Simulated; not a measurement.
# Li2TlMg, PBE: a self-consistent calculation at fixed positions

Program: an electronic-structure code (development build), plane waves with its own PAW datasets. The cell is strained, with displaced atoms. It was generated, and needn't be a real material.

## Input

Lengths are in Å, energies in eV and positions fractional. Keys for the starting density, mixing and convergence are left out.

```yaml
crystal:
  lattice:
    - [-0.050082, 3.393566, 3.377299]
    - [3.34728, -0.044443, 3.37166]
    - [3.379233, 3.41988, -0.076397]
  atoms:
    - { symbol: Li, position: [0.241407, 0.244727, 0.263415] }
    - { symbol: Li, position: [0.767391, 0.750879, 0.744305] }
    - { symbol: Tl, position: [0.511654, 0.494289, 0.507353] }
    - { symbol: Mg, position: [0.992589, 0.992875, 0.006158] }
kpoints:
  mp_grid: { grid: [5, 5, 5], shift: [0.0, 0.0, 0.5] }
magnetization:
  spin_polarized: false
scf:
  occupations: { method: fermi_dirac }
  lower_state_search: "off"
hamiltonian:
  pseudopotentials: { kind: paw }
  xc: pbe
basis:
  ecutwfc: 420
```

## Result

- Free energy: -13778.1283 eV per cell, -3444.5321 eV per atom (its zero depends on the PAW datasets)
- Energy extrapolated to zero smearing: -13778.1078 eV per cell
- Valence electrons: 29
- k-points at the start of the run: 63
- Spin: not polarised

Electrons near each atom are the smooth valence density's integral over a sphere (radii in Å: Li 1.40, Tl 1.40, Mg 1.40). The spheres may overlap, only waves up to 11 Å⁻¹ are summed, and the values aren't ionic charges.

| Atom | Electrons |
|---|---|
| Li 1 | 2.68 |
| Li 2 | 2.69 |
| Tl 3 | 11.33 |
| Mg 4 | 8.82 |

Long-wave Fourier components of the smooth valence density, as its integral over the cell times exp(-iG·r), in electrons:

| h k l | d, Å | Re | Im |
|---|---|---|---|
| 0 0 1 | 3.989 | -1.27 | 0.11 |
| 1 0 0 | 3.949 | -0.58 | 1.01 |
| 0 1 0 | 3.939 | -0.86 | 0.04 |
| 1 1 1 | 3.872 | -1.04 | 1.15 |
| 1 0 1 | 3.428 | 11.3 | -0.67 |
| 1 1 0 | 3.411 | 11.3 | 0.45 |
| 0 1 1 | 3.388 | 11.3 | 0.01 |
| 0 1 -1 | 2.444 | 14.9 | 1.09 |
| 1 0 -1 | 2.433 | 14.8 | 0.39 |
| 1 -1 0 | 2.417 | 14.8 | -0.69 |
| 1 1 2 | 2.403 | 14.7 | -0.78 |
| 2 1 1 | 2.393 | 14.6 | -0.38 |
| 1 2 1 | 2.375 | 14.5 | 0.30 |
| 1 1 -1 | 2.081 | 2.29 | 0.73 |

This state isn't known to be the ground state.
